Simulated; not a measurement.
# B2, a composed functional: a self-consistent calculation at fixed positions

Program: an electronic-structure code (development build), plane waves with its own PAW datasets. The cell is a crystal's, with a point defect. It was generated, and needn't be a real material.

## Input

Lengths are in Å, energies in eV and positions fractional. Keys for the starting density, mixing and convergence are left out.

```yaml
crystal:
  lattice:
    - [1.632373, 2.821567, 0.00636]
    - [-1.623207, 2.816275, 0.00167]
    - [0.005395, 0.005333, 3.720863]
  atoms:
    - { symbol: B, position: [0.325333, 0.323919, 0.499497] }
    - { symbol: B, position: [0.68757, 0.661804, 0.496443] }
kpoints:
  mp_grid: { grid: [4, 5, 3], shift: [0, 0, 0] }
magnetization:
  spin_polarized: false
scf:
  occupations: { method: gaussian, width: 0.0238 }
hamiltonian:
  pseudopotentials: { kind: paw }
  xc:
    exchange: pbe
    correlation: pbe
    exx: { coeff: 0.273, omega: 0.152 }
basis:
  ecutwfc: 420
```

## Result

The hybrid ran on the mesh above. Its free energy and density were then corrected to a 6×6×5 mesh, by adding the change that a PBE run showed between the two meshes.

- Free energy: -308.4799 eV per cell, -154.2399 eV per atom (its zero depends on the PAW datasets)
- Valence electrons: 6
- k-points at the start of the run: 31
- Spin: not polarised

Electrons near each atom are the smooth valence density's integral over a sphere (radii in Å: B 1.15). The spheres may overlap, only waves up to 11 Å⁻¹ are summed, and the values aren't ionic charges.

| Atom | Electrons |
|---|---|
| B 1 | 2.58 |
| B 2 | 2.58 |

Long-wave Fourier components of the smooth valence density, as its integral over the cell times exp(-iG·r), in electrons:

| h k l | d, Å | Re | Im |
|---|---|---|---|
| 0 0 1 | 3.721 | -3.56 | -0.05 |
| 1 0 0 | 2.823 | -0.83 | 0.03 |
| 1 1 0 | 2.819 | -1.29 | -0.01 |
| 0 1 0 | 2.815 | -0.98 | -0.04 |
| 1 0 1 | 2.253 | 0.54 | -0.01 |
| 1 1 1 | 2.250 | 0.85 | 0.01 |
| 0 1 -1 | 2.246 | 0.63 | 0.02 |
| 1 0 -1 | 2.245 | 0.52 | -0.03 |
| 0 1 1 | 2.244 | 0.64 | 0.04 |
| 1 1 -1 | 2.244 | 0.86 | -0.01 |
| 0 0 2 | 1.860 | 1.10 | 0.03 |
| 2 1 0 | 1.630 | 0.02 | 0.00 |
| 1 -1 0 | 1.628 | -0.14 | 0.01 |
| 1 2 0 | 1.625 | 0.09 | 0.00 |

This state isn't known to be the ground state.
